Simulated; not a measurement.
# Au4Pb2As4, PBE: a self-consistent calculation at fixed positions

Program: an electronic-structure code (development build), plane waves with its own PAW datasets. The cell is a known structure type with other elements put in, then strained and with its atoms displaced. It was generated, and needn't be a real material.

## Input

Lengths are in Å, energies in eV and positions fractional. Keys for the starting density, mixing and convergence are left out.

```yaml
crystal:
  lattice:
    - [3.246197, 0.093867, 0.005959]
    - [1.458192, -5.572763, -0.067865]
    - [-0.020655, -0.139781, -11.464942]
  atoms:
    - { symbol: Au, position: [0.230139, 0.549091, 0.749467] }
    - { symbol: Au, position: [0.780142, 0.446282, 0.251552] }
    - { symbol: Au, position: [0.013174, 0.000563, 0.998207] }
    - { symbol: Au, position: [0.996552, 0.999951, 0.497858] }
    - { symbol: Pb, position: [0.483997, 0.050065, 0.745342] }
    - { symbol: Pb, position: [0.524686, 0.947977, 0.253469] }
    - { symbol: As, position: [0.215708, 0.593278, 0.954725] }
    - { symbol: As, position: [0.803181, 0.404711, 0.455218] }
    - { symbol: As, position: [0.800022, 0.39876, 0.045555] }
    - { symbol: As, position: [0.195877, 0.591204, 0.545707] }
kpoints:
  mp_grid: { grid: [6, 3, 2], shift: [0.0, 0.5, 0.0] }
magnetization:
  spin_polarized: false
scf:
  occupations: { method: fermi_dirac }
  lower_state_search: "off"
hamiltonian:
  pseudopotentials: { kind: paw }
  xc: pbe
basis:
  ecutwfc: 420
```

## Result

- Free energy: -95832.1085 eV per cell, -9583.2108 eV per atom (its zero depends on the PAW datasets)
- Energy extrapolated to zero smearing: -95832.0552 eV per cell
- Valence electrons: 164
- k-points at the start of the run: 20
- Spin: not polarised

Electrons near each atom are the smooth valence density's integral over a sphere (radii in Å: Au 1.40, Pb 1.40, As 1.40). The spheres may overlap, only waves up to 11 Å⁻¹ are summed, and the values aren't ionic charges.

| Atom | Electrons |
|---|---|
| Au 1 | 18.05 |
| Au 2 | 18.04 |
| Au 3 | 18.03 |
| Au 4 | 18.05 |
| Pb 5 | 11.98 |
| Pb 6 | 11.98 |
| As 7 | 14.83 |
| As 8 | 14.92 |
| As 9 | 14.86 |
| As 10 | 14.88 |

Long-wave Fourier components of the smooth valence density, as its integral over the cell times exp(-iG·r), in electrons:

| h k l | d, Å | Re | Im |
|---|---|---|---|
| 0 0 1 | 11.462 | -0.92 | 0.01 |
| 0 0 2 | 5.731 | 21.4 | 0.69 |
| 0 1 0 | 5.611 | -20.0 | -1.19 |
| 0 1 1 | 5.090 | -11.2 | -0.56 |
| 0 1 -1 | 4.992 | 11.2 | 0.11 |
| 0 1 2 | 4.060 | 4.75 | 0.02 |
| 0 1 -2 | 3.961 | 5.59 | -0.83 |
| 0 0 3 | 3.821 | 1.91 | 0.01 |
| 0 1 3 | 3.195 | -13.9 | -0.60 |
| 1 0 0 | 3.164 | 25.0 | -0.69 |
| 0 1 -3 | 3.123 | 15.5 | 0.18 |
| 1 1 0 | 3.067 | 24.8 | -0.61 |
| 1 0 -1 | 3.058 | -37.3 | -0.53 |
| 1 0 1 | 3.043 | 35.1 | -2.68 |

This state isn't known to be the ground state.
